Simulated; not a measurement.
# Ru2TbSi2O6Ho2H6, PBE: a self-consistent calculation at fixed positions

Program: an electronic-structure code (development build), plane waves with its own PAW datasets. The cell is a stack of two films. It was generated, and needn't be a real material.

## Input

Lengths are in Å, energies in eV and positions fractional. Keys for the starting density, mixing and convergence are left out.

```yaml
crystal:
  lattice:
    - [3.768151, -0.000567, -0.001706]
    - [0.991537, 5.960148, -0.002009]
    - [-0.00435, -0.002515, 9.616361]
  atoms:
    - { symbol: Ru, position: [0.287056, 0.454685, 0.147555] }
    - { symbol: Ru, position: [0.834192, 0.33446, 0.333745] }
    - { symbol: Tb, position: [0.005878, 0.034836, 0.057141] }
    - { symbol: Si, position: [0.657469, 0.688881, 0.190203] }
    - { symbol: Si, position: [0.43894, 0.130226, 0.285553] }
    - { symbol: O, position: [0.307859, 0.131617, 0.89414] }
    - { symbol: O, position: [0.814798, 0.791472, 0.938712] }
    - { symbol: O, position: [0.336566, 0.546502, 0.763328] }
    - { symbol: O, position: [0.834309, 0.682613, 0.537178] }
    - { symbol: O, position: [0.340068, 0.014445, 0.49066] }
    - { symbol: O, position: [0.842096, 0.267378, 0.676599] }
    - { symbol: Ho, position: [0.347762, 0.41405, 0.529491] }
    - { symbol: Ho, position: [0.825162, 0.402881, 0.908248] }
    - { symbol: H, position: [0.320618, 0.128769, 0.77482] }
    - { symbol: H, position: [0.868568, 0.894373, 0.86494] }
    - { symbol: H, position: [0.324707, 0.725629, 0.796982] }
    - { symbol: H, position: [0.873423, 0.693755, 0.630146] }
    - { symbol: H, position: [0.334766, 0.922302, 0.55607] }
    - { symbol: H, position: [0.836918, 0.117185, 0.627875] }
kpoints:
  mp_grid: { grid: [5, 3, 2], shift: [0.5, 0.0, 0.0] }
magnetization:
  spin_polarized: false
scf:
  occupations: { method: fermi_dirac }
  lower_state_search: "off"
hamiltonian:
  pseudopotentials: { kind: paw }
  xc: pbe
basis:
  ecutwfc: 420
```

## Result

- Free energy: -49102.9670 eV per cell, -2584.3667 eV per atom (its zero depends on the PAW datasets)
- Energy extrapolated to zero smearing: -49101.9620 eV per cell
- Valence electrons: 143
- k-points at the start of the run: 16
- Spin: not polarised

Electrons near each atom are the smooth valence density's integral over a sphere (radii in Å: Ru 1.40, Tb 1.40, Si 1.40, O 0.95, Ho 1.40, H 0.66). The spheres may overlap, only waves up to 11 Å⁻¹ are summed, and the values aren't ionic charges.

| Atom | Electrons |
|---|---|
| Ru 1 | 15.46 |
| Ru 2 | 15.54 |
| Tb 3 | 17.35 |
| Si 4 | 3.58 |
| Si 5 | 3.99 |
| O 6 | 5.78 |
| O 7 | 5.87 |
| O 8 | 5.71 |
| O 9 | 5.86 |
| O 10 | 5.91 |
| O 11 | 5.79 |
| Ho 12 | 19.08 |
| Ho 13 | 19.15 |
| H 14 | 0.69 |
| H 15 | 1.03 |
| H 16 | 0.75 |
| H 17 | 1.24 |
| H 18 | 1.44 |
| H 19 | 0.93 |

Long-wave Fourier components of the smooth valence density, as its integral over the cell times exp(-iG·r), in electrons:

| h k l | d, Å | Re | Im |
|---|---|---|---|
| 0 0 1 | 9.616 | 11.0 | -1.79 |
| 0 1 0 | 5.960 | -29.8 | -35.6 |
| 0 1 -1 | 5.067 | 17.0 | 5.12 |
| 0 1 1 | 5.065 | 7.39 | -1.41 |
| 0 0 2 | 4.808 | 26.3 | 0.77 |
| 0 1 -2 | 3.743 | -0.35 | 4.24 |
| 0 1 2 | 3.741 | 16.2 | -2.95 |
| 1 0 0 | 3.717 | 12.8 | -0.02 |
| 1 0 -1 | 3.468 | 25.3 | 12.8 |
| 1 0 1 | 3.466 | 16.7 | 7.73 |
| 1 1 0 | 3.416 | 9.63 | -4.17 |
| 1 1 -1 | 3.220 | 5.17 | -8.47 |
| 1 1 1 | 3.217 | 11.4 | -15.4 |
| 0 0 3 | 3.205 | -13.8 | 14.8 |

This state isn't known to be the ground state.
